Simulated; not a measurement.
# Ta4Se8Ga, PBE: a self-consistent calculation at fixed positions

Program: an electronic-structure code (development build), plane waves with its own PAW datasets. The cell matches entry 4124107 of the Crystallography Open Database, at 1.016 times its volume per atom.

## Input

Lengths are in Å, energies in eV and positions fractional. Keys for the starting density, mixing and convergence are left out.

```yaml
crystal:
  lattice:
    - [0.0, 5.127659, 5.127659]
    - [5.127659, 0.0, 5.127659]
    - [5.127659, 5.127659, 0.0]
  atoms:
    - { symbol: Ta, position: [0.603, 0.603, 0.603] }
    - { symbol: Ta, position: [0.191, 0.603, 0.603] }
    - { symbol: Ta, position: [0.603, 0.603, 0.191] }
    - { symbol: Ta, position: [0.603, 0.191, 0.603] }
    - { symbol: Se, position: [0.8655, 0.8655, 0.8655] }
    - { symbol: Se, position: [0.4035, 0.8655, 0.8655] }
    - { symbol: Se, position: [0.8655, 0.8655, 0.4035] }
    - { symbol: Se, position: [0.8655, 0.4035, 0.8655] }
    - { symbol: Se, position: [0.3621, 0.3621, 0.3621] }
    - { symbol: Se, position: [0.9137, 0.3621, 0.3621] }
    - { symbol: Se, position: [0.3621, 0.3621, 0.9137] }
    - { symbol: Se, position: [0.3621, 0.9137, 0.3621] }
    - { symbol: Ga, position: [0.0, 0.0, 0.0] }
kpoints:
  mp_grid: { grid: [3, 3, 3], shift: [0.0, 0.0, 0.0] }
magnetization:
  spin_polarized: false
scf:
  occupations: { method: fermi_dirac }
  lower_state_search: "off"
hamiltonian:
  pseudopotentials: { kind: paw }
  xc: pbe
basis:
  ecutwfc: 420
```

## Result

- Free energy: -87274.1616 eV per cell, -6713.3970 eV per atom (its zero depends on the PAW datasets)
- Energy extrapolated to zero smearing: -87274.0748 eV per cell
- Valence electrons: 193
- k-points at the start of the run: 4
- Spin: not polarised

Electrons near each atom are the smooth valence density's integral over a sphere (radii in Å: Ta 1.40, Se 1.40, Ga 1.40). The spheres may overlap, only waves up to 11 Å⁻¹ are summed, and the values aren't ionic charges.

| Atom | Electrons |
|---|---|
| Ta 1 | 11.37 |
| Ta 2 | 11.37 |
| Ta 3 | 11.37 |
| Ta 4 | 11.37 |
| Se 5 | 15.18 |
| Se 6 | 15.18 |
| Se 7 | 15.18 |
| Se 8 | 15.18 |
| Se 9 | 15.26 |
| Se 10 | 15.26 |
| Se 11 | 15.26 |
| Se 12 | 15.26 |
| Ga 13 | 12.23 |

Long-wave Fourier components of the smooth valence density, as its integral over the cell times exp(-iG·r), in electrons:

| h k l | d, Å | Re | Im |
|---|---|---|---|
| 0 0 1 | 5.921 | -9.00 | 7.90 |
| 0 1 0 | 5.921 | -9.00 | 7.90 |
| 1 0 0 | 5.921 | -9.00 | 7.90 |
| 1 1 1 | 5.921 | -9.00 | -7.90 |
| 0 1 1 | 5.128 | 6.74 | 0.00 |
| 1 0 1 | 5.128 | 6.74 | 0.00 |
| 1 1 0 | 5.128 | 6.74 | 0.00 |
| 0 1 -1 | 3.626 | 14.1 | 0.00 |
| 1 0 -1 | 3.626 | 14.1 | 0.00 |
| 1 1 2 | 3.626 | 14.1 | 0.00 |
| 1 2 1 | 3.626 | 14.1 | 0.00 |
| 1 -1 0 | 3.626 | 14.1 | 0.00 |
| 2 1 1 | 3.626 | 14.1 | 0.00 |
| 0 1 2 | 3.092 | 15.2 | 10.0 |

This state isn't known to be the ground state.
